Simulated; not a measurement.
# C4S4, a composed functional: a self-consistent calculation at fixed positions

Program: an electronic-structure code (development build), plane waves with its own PAW datasets. The cell is a known structure type with other elements put in, then strained and with its atoms displaced. It was generated, and needn't be a real material.

## Input

Lengths are in Å, energies in eV and positions fractional. Keys for the starting density, mixing and convergence are left out.

```yaml
crystal:
  lattice:
    - [8.978118, 0.179531, -0.032842]
    - [0.062715, 3.273253, 0.034256]
    - [-0.013521, 0.040374, 3.645594]
  atoms:
    - { symbol: C, position: [0.375753, 0.266385, 0.14379] }
    - { symbol: C, position: [0.116795, 0.746608, 0.660269] }
    - { symbol: C, position: [0.883172, 0.273054, 0.330151] }
    - { symbol: C, position: [0.618012, 0.741644, 0.840149] }
    - { symbol: S, position: [0.128869, 0.260645, 0.119289] }
    - { symbol: S, position: [0.359629, 0.741385, 0.62269] }
    - { symbol: S, position: [0.637209, 0.219278, 0.391645] }
    - { symbol: S, position: [0.855678, 0.757202, 0.897159] }
kpoints:
  mp_grid: { grid: [1, 4, 3], shift: [0, 0, 0] }
magnetization:
  spin_polarized: false
scf:
  occupations: { method: fermi_dirac }
hamiltonian:
  pseudopotentials: { kind: paw }
  xc:
    exchange: pbe
    correlation: pbe
    exx: { coeff: 0.265, omega: 0.119 }
basis:
  ecutwfc: 420
```

## Result

The hybrid ran on the mesh above. Its free energy and density were then corrected to a 2×6×5 mesh, by adding the change that a PBE run showed between the two meshes.

- Free energy: -4592.1359 eV per cell, -574.0170 eV per atom (its zero depends on the PAW datasets)
- Valence electrons: 40
- k-points at the start of the run: 7
- Spin: not polarised

Electrons near each atom are the smooth valence density's integral over a sphere (radii in Å: C 1.06, S 1.32). The spheres may overlap, only waves up to 11 Å⁻¹ are summed, and the values aren't ionic charges.

| Atom | Electrons |
|---|---|
| C 1 | 3.09 |
| C 2 | 3.13 |
| C 3 | 3.15 |
| C 4 | 3.16 |
| S 5 | 5.11 |
| S 6 | 5.09 |
| S 7 | 5.10 |
| S 8 | 5.14 |

Long-wave Fourier components of the smooth valence density, as the integral over the cell of the density times exp(-iG·r), in electrons:

| h k l | d, Å | Re | Im |
|---|---|---|---|
| 1 0 0 | 8.973 | 0.24 | 0.16 |
| 2 0 0 | 4.486 | -1.55 | -0.14 |
| 0 0 1 | 3.645 | 0.43 | 0.05 |
| 1 0 -1 | 3.386 | 1.71 | 0.69 |
| 1 0 1 | 3.368 | 2.15 | -0.51 |
| 0 1 0 | 3.271 | -0.41 | 0.09 |
| 1 1 0 | 3.112 | -0.36 | 0.38 |
| 1 -1 0 | 3.035 | -0.21 | 0.81 |
| 3 0 0 | 2.991 | 0.42 | -0.30 |
| 2 0 -1 | 2.840 | -0.86 | 0.67 |
| 2 0 1 | 2.818 | 0.78 | 0.28 |
| 2 1 0 | 2.694 | -0.64 | -0.89 |
| 2 -1 0 | 2.595 | 0.22 | -0.24 |
| 0 1 1 | 2.461 | -9.75 | 0.09 |

This state isn't known to be the ground state.
